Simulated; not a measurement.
# K2ScF5Na, r2SCAN: a self-consistent calculation at fixed positions

Program: an electronic-structure code (development build), plane waves with its own PAW datasets. The cell is a crystal's, with a point defect. It was generated, and needn't be a real material.

## Input

Lengths are in Å, energies in eV and positions fractional. Keys for the starting density, mixing and convergence are left out.

```yaml
crystal:
  lattice:
    - [-0.075388, 4.440893, 4.396355]
    - [4.02633, 0.052341, 4.268627]
    - [4.118851, 4.405685, -0.04018]
  atoms:
    - { symbol: K, position: [0.249267, 0.256211, 0.243881] }
    - { symbol: K, position: [0.734276, 0.772236, 0.740916] }
    - { symbol: Sc, position: [0.999062, 0.998144, 0.995027] }
    - { symbol: F, position: [0.753407, 0.236634, 0.228121] }
    - { symbol: F, position: [0.252831, 0.754157, 0.221406] }
    - { symbol: F, position: [0.233181, 0.769436, 0.76966] }
    - { symbol: F, position: [0.764517, 0.234201, 0.770971] }
    - { symbol: F, position: [0.774783, 0.772409, 0.219089] }
    - { symbol: Na, position: [0.488341, 0.500738, 0.509816] }
kpoints:
  mp_grid: { grid: [4, 4, 4], shift: [0.0, 0.0, 0.5] }
magnetization:
  spin_polarized: false
scf:
  occupations: { method: gaussian, width: 0.042 }
  lower_state_search: "off"
hamiltonian:
  pseudopotentials: { kind: paw }
  xc: r2scan
basis:
  ecutwfc: 500
```

## Result

- Free energy: -10776.7198 eV per cell, -1197.4133 eV per atom (its zero depends on the PAW datasets)
- Energy extrapolated to zero smearing: -10776.7173 eV per cell
- Valence electrons: 73
- k-points at the start of the run: 32
- Spin: not polarised

Electrons near each atom are the smooth valence density's integral over a sphere (radii in Å: K 1.40, Sc 1.40, F 0.96, Na 1.40). The spheres may overlap, only waves up to 11 Å⁻¹ are summed, and the values aren't ionic charges.

| Atom | Electrons |
|---|---|
| K 1 | 7.81 |
| K 2 | 7.81 |
| Sc 3 | 10.35 |
| F 4 | 6.77 |
| F 5 | 6.73 |
| F 6 | 6.79 |
| F 7 | 6.74 |
| F 8 | 6.75 |
| Na 9 | 8.40 |

Long-wave Fourier components of the smooth valence density, as its integral over the cell times exp(-iG·r), in electrons:

| h k l | d, Å | Re | Im |
|---|---|---|---|
| 1 0 0 | 5.035 | 2.38 | 5.84 |
| 0 0 1 | 4.984 | 5.57 | -5.57 |
| 1 1 1 | 4.913 | 5.28 | 6.79 |
| 0 1 0 | 4.838 | 4.34 | 6.41 |
| 1 0 1 | 4.396 | 9.15 | 0.36 |
| 1 1 0 | 4.349 | 21.7 | 3.05 |
| 0 1 1 | 4.108 | 9.12 | 1.60 |
| 2 1 1 | 3.124 | 18.1 | 4.34 |
| 0 1 -1 | 3.061 | 18.1 | 0.27 |
| 1 0 -1 | 3.047 | 18.0 | 1.43 |
| 1 1 2 | 3.009 | 7.30 | 0.52 |
| 1 -1 0 | 2.995 | 6.47 | 2.16 |
| 1 2 1 | 2.929 | 17.6 | 1.28 |
| 2 1 0 | 2.655 | -2.17 | -5.32 |

This state isn't known to be the ground state.
